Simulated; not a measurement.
# Rb2AlF5, a composed functional: a self-consistent calculation at fixed positions

Program: an electronic-structure code (development build), plane waves with its own PAW datasets. The cell is a known structure type with other elements put in, then strained and with its atoms displaced. It was generated, and needn't be a real material.

## Input

Lengths are in Å, energies in eV and positions fractional. Keys for the starting density, mixing and convergence are left out.

```yaml
crystal:
  lattice:
    - [6.162673, -0.03006, 0.193273]
    - [-0.03006, 6.173583, 0.04469]
    - [0.119852, 0.027713, 3.891723]
  atoms:
    - { symbol: Rb, position: [0.966859, 0.51791, 0.527926] }
    - { symbol: Rb, position: [0.536904, 0.989502, 0.477799] }
    - { symbol: Al, position: [0.008433, 0.955368, 0.983424] }
    - { symbol: F, position: [0.984356, 0.003779, 0.527396] }
    - { symbol: F, position: [0.214576, 0.233902, 0.987742] }
    - { symbol: F, position: [0.826252, 0.220943, 0.017039] }
    - { symbol: F, position: [0.798267, 0.774525, 0.04856] }
    - { symbol: F, position: [0.196373, 0.797277, 0.046558] }
kpoints:
  mp_grid: { grid: [3, 3, 5], shift: [0.0, 0.0, 0.5] }
magnetization:
  spin_polarized: false
scf:
  occupations: { method: fermi_dirac }
  lower_state_search: "off"
hamiltonian:
  pseudopotentials: { kind: paw }
  xc: { exchange: rpw86, correlation: pbe }
basis:
  ecutwfc: 420
```

## Result

- Free energy: -11242.8293 eV per cell, -1405.3537 eV per atom (its zero depends on the PAW datasets)
- Energy extrapolated to zero smearing: -11242.8293 eV per cell
- Valence electrons: 56
- k-points at the start of the run: 23
- Spin: not polarised

Electrons near each atom are the smooth valence density's integral over a sphere (radii in Å: Rb 1.40, Al 1.40, F 0.96). The spheres may overlap, only waves up to 11 Å⁻¹ are summed, and the values aren't ionic charges.

| Atom | Electrons |
|---|---|
| Rb 1 | 7.48 |
| Rb 2 | 7.46 |
| Al 3 | 4.97 |
| F 4 | 6.77 |
| F 5 | 6.67 |
| F 6 | 6.71 |
| F 7 | 6.80 |
| F 8 | 6.84 |

Long-wave Fourier components of the smooth valence density, as its integral over the cell times exp(-iG·r), in electrons:

| h k l | d, Å | Re | Im |
|---|---|---|---|
| 0 1 0 | 6.173 | 13.3 | 1.15 |
| 1 0 0 | 6.154 | 17.3 | 3.12 |
| 1 -1 0 | 4.381 | -1.59 | 0.24 |
| 1 1 0 | 4.335 | -3.82 | 0.34 |
| 0 0 1 | 3.886 | 8.23 | -2.46 |
| 1 0 1 | 3.382 | 3.29 | -1.91 |
| 0 1 1 | 3.311 | 1.99 | -2.48 |
| 0 1 -1 | 3.267 | -4.26 | -0.05 |
| 1 0 -1 | 3.197 | 1.23 | -4.19 |
| 0 2 0 | 3.086 | -6.40 | 1.33 |
| 2 0 0 | 3.077 | -3.66 | 2.79 |
| 1 1 1 | 2.975 | 4.53 | -1.63 |
| 1 -1 1 | 2.957 | 4.19 | 0.79 |
| 1 -1 -1 | 2.860 | 5.04 | -1.93 |

This state isn't known to be the ground state.
